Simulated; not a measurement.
# Ir4Mg2O12Ti4B4, r2SCAN: a self-consistent calculation at fixed positions

Program: an electronic-structure code (development build), plane waves with its own PAW datasets. The cell is a stack of two films. It was generated, and needn't be a real material.

## Input

Lengths are in Å, energies in eV and positions fractional. Keys for the starting density, mixing and convergence are left out.

```yaml
crystal:
  lattice:
    - [4.719738, 0.052204, 0.022253]
    - [2.314659, -4.069607, 0.066102]
    - [0.064649, -0.18442, 13.457253]
  atoms:
    - { symbol: Ir, position: [0.242156, 0.204591, 0.241216] }
    - { symbol: Ir, position: [0.120812, 0.003326, 0.09417] }
    - { symbol: Ir, position: [0.805922, 0.145355, 0.257094] }
    - { symbol: Ir, position: [0.28101, 0.687569, 0.237789] }
    - { symbol: Mg, position: [0.433188, 0.324447, 0.067027] }
    - { symbol: Mg, position: [0.772402, 0.660872, 0.138572] }
    - { symbol: O, position: [0.622114, 0.046775, 0.455721] }
    - { symbol: O, position: [0.27716, 0.688071, 0.780473] }
    - { symbol: O, position: [0.265255, 0.659565, 0.44479] }
    - { symbol: O, position: [0.94439, 0.31019, 0.804129] }
    - { symbol: O, position: [0.866724, 0.362756, 0.45916] }
    - { symbol: O, position: [0.556957, 0.010854, 0.787575] }
    - { symbol: O, position: [0.904975, 0.96066, 0.609591] }
    - { symbol: O, position: [0.604454, 0.628117, 0.941882] }
    - { symbol: O, position: [0.192904, 0.392473, 0.6068] }
    - { symbol: O, position: [0.871141, 0.093983, 0.960995] }
    - { symbol: O, position: [0.634438, 0.672597, 0.613407] }
    - { symbol: O, position: [0.301213, 0.334817, 0.954922] }
    - { symbol: Ti, position: [0.253411, 0.017547, 0.528715] }
    - { symbol: Ti, position: [0.912443, 0.690658, 0.86601] }
    - { symbol: Ti, position: [0.930206, 0.671124, 0.365546] }
    - { symbol: Ti, position: [0.577984, 0.377337, 0.68474] }
    - { symbol: B, position: [0.591894, 0.35489, 0.448932] }
    - { symbol: B, position: [0.212492, 0.004454, 0.793796] }
    - { symbol: B, position: [0.929406, 0.65906, 0.635749] }
    - { symbol: B, position: [0.606799, 0.318528, 0.956265] }
kpoints:
  mp_grid: { grid: [4, 5, 2], shift: [0.0, 0.5, 0.0] }
magnetization:
  spin_polarized: false
scf:
  occupations: { method: fermi_dirac, width: 0.0118 }
  lower_state_search: "off"
hamiltonian:
  pseudopotentials: { kind: paw }
  xc: r2scan
basis:
  ecutwfc: 500
```

## Result

- Free energy: -69121.6050 eV per cell, -2658.5233 eV per atom (its zero depends on the PAW datasets)
- Energy extrapolated to zero smearing: -69121.6004 eV per cell
- Valence electrons: 220
- k-points at the start of the run: 22
- Spin: not polarised

Electrons near each atom are the smooth valence density's integral over a sphere (radii in Å: Ir 1.40, Mg 1.40, O 0.95, Ti 1.40, B 1.15). The spheres may overlap, only waves up to 11 Å⁻¹ are summed, and the values aren't ionic charges.

| Atom | Electrons |
|---|---|
| Ir 1 | 17.13 |
| Ir 2 | 16.63 |
| Ir 3 | 17.01 |
| Ir 4 | 17.22 |
| Mg 5 | 10.95 |
| Mg 6 | 9.38 |
| O 7 | 5.96 |
| O 8 | 5.97 |
| O 9 | 5.90 |
| O 10 | 5.94 |
| O 11 | 6.04 |
| O 12 | 5.79 |
| O 13 | 5.93 |
| O 14 | 5.86 |
| O 15 | 6.01 |
| O 16 | 6.15 |
| O 17 | 6.03 |
| O 18 | 6.03 |
| Ti 19 | 11.49 |
| Ti 20 | 11.67 |
| Ti 21 | 11.69 |
| Ti 22 | 11.68 |
| B 23 | 5.09 |
| B 24 | 4.47 |
| B 25 | 5.37 |
| B 26 | 6.27 |

Long-wave Fourier components of the smooth valence density, as its integral over the cell times exp(-iG·r), in electrons:

| h k l | d, Å | Re | Im |
|---|---|---|---|
| 0 0 1 | 13.453 | 4.05 | -24.2 |
| 0 0 2 | 6.726 | -16.5 | -10.8 |
| 0 0 3 | 4.484 | -12.9 | 18.2 |
| 1 0 0 | 4.128 | 11.0 | -7.74 |
| 0 1 0 | 4.094 | 1.93 | -6.31 |
| 1 1 0 | 4.050 | 11.9 | 4.36 |
| 1 0 -1 | 3.952 | 15.0 | 9.14 |
| 0 1 1 | 3.947 | -4.29 | -15.4 |
| 1 0 1 | 3.941 | -14.9 | -13.8 |
| 1 1 1 | 3.901 | 3.25 | -6.61 |
| 0 1 -1 | 3.887 | 4.88 | 6.53 |
| 1 1 -1 | 3.854 | 2.87 | 7.37 |
| 0 1 2 | 3.540 | -5.75 | -10.6 |
| 1 0 -2 | 3.526 | 10.1 | -7.21 |

This state isn't known to be the ground state.
